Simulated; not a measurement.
# Ir3La2As3, BLYP: a self-consistent calculation at fixed positions

Program: an electronic-structure code (development build), plane waves with its own PAW datasets. The cell is a crystal's, with a point defect. It was generated, and needn't be a real material.

## Input

Lengths are in Å, energies in eV and positions fractional. Keys for the starting density, mixing and convergence are left out.

```yaml
crystal:
  lattice:
    - [7.942291, -0.001753, -0.022792]
    - [-3.972663, 6.814009, -0.028217]
    - [-0.011399, -0.022877, 3.92522]
  atoms:
    - { symbol: Ir, position: [0.997413, 0.988218, 0.44438] }
    - { symbol: La, position: [0.403494, 0.39629, 0.477082] }
    - { symbol: La, position: [0.001187, 0.604129, 0.516809] }
    - { symbol: As, position: [0.25059, 0.997918, 0.003128] }
    - { symbol: As, position: [0.713588, 0.693181, 0.046001] }
    - { symbol: As, position: [0.995401, 0.271535, 0.995502] }
    - { symbol: Ir, position: [0.316539, 0.665936, 0.986001] }
    - { symbol: Ir, position: [0.666494, 0.324605, 0.009983] }
kpoints:
  mp_grid: { grid: [3, 3, 5], shift: [0.5, 0.5, 0.0] }
magnetization:
  spin_polarized: false
scf:
  occupations: { method: fermi_dirac }
  lower_state_search: "off"
hamiltonian:
  pseudopotentials: { kind: paw }
  xc: blyp
basis:
  ecutwfc: 420
```

## Result

- Free energy: -63022.9682 eV per cell, -7877.8710 eV per atom (its zero depends on the PAW datasets)
- Energy extrapolated to zero smearing: -63022.8599 eV per cell
- Valence electrons: 118
- k-points at the start of the run: 23
- Spin: not polarised

Electrons near each atom are the smooth valence density's integral over a sphere (radii in Å: Ir 1.40, La 1.40, As 1.40). The spheres may overlap, only waves up to 11 Å⁻¹ are summed, and the values aren't ionic charges.

| Atom | Electrons |
|---|---|
| Ir 1 | 15.69 |
| La 2 | 8.25 |
| La 3 | 8.28 |
| As 4 | 13.88 |
| As 5 | 13.93 |
| As 6 | 13.83 |
| Ir 7 | 15.74 |
| Ir 8 | 15.75 |

Long-wave Fourier components of the smooth valence density, as its integral over the cell times exp(-iG·r), in electrons:

| h k l | d, Å | Re | Im |
|---|---|---|---|
| 1 -1 0 | 6.863 | 10.8 | -8.89 |
| 1 0 0 | 6.860 | 13.5 | -5.48 |
| 0 1 0 | 6.813 | -6.24 | 0.18 |
| 2 -1 0 | 3.971 | 12.2 | 18.1 |
| 1 -2 0 | 3.943 | 17.1 | -17.7 |
| 1 1 0 | 3.942 | 23.4 | -17.3 |
| 0 0 1 | 3.925 | 35.7 | -7.38 |
| 2 -2 0 | 3.432 | -1.46 | -3.44 |
| 2 0 0 | 3.430 | -5.18 | -0.82 |
| 1 0 -1 | 3.423 | -17.0 | 3.44 |
| 0 1 -1 | 3.418 | -9.08 | 1.04 |
| 1 -1 1 | 3.408 | -17.8 | -6.32 |
| 0 2 0 | 3.406 | -6.17 | -3.04 |
| 1 -1 -1 | 3.406 | -13.3 | 10.2 |

This state isn't known to be the ground state.
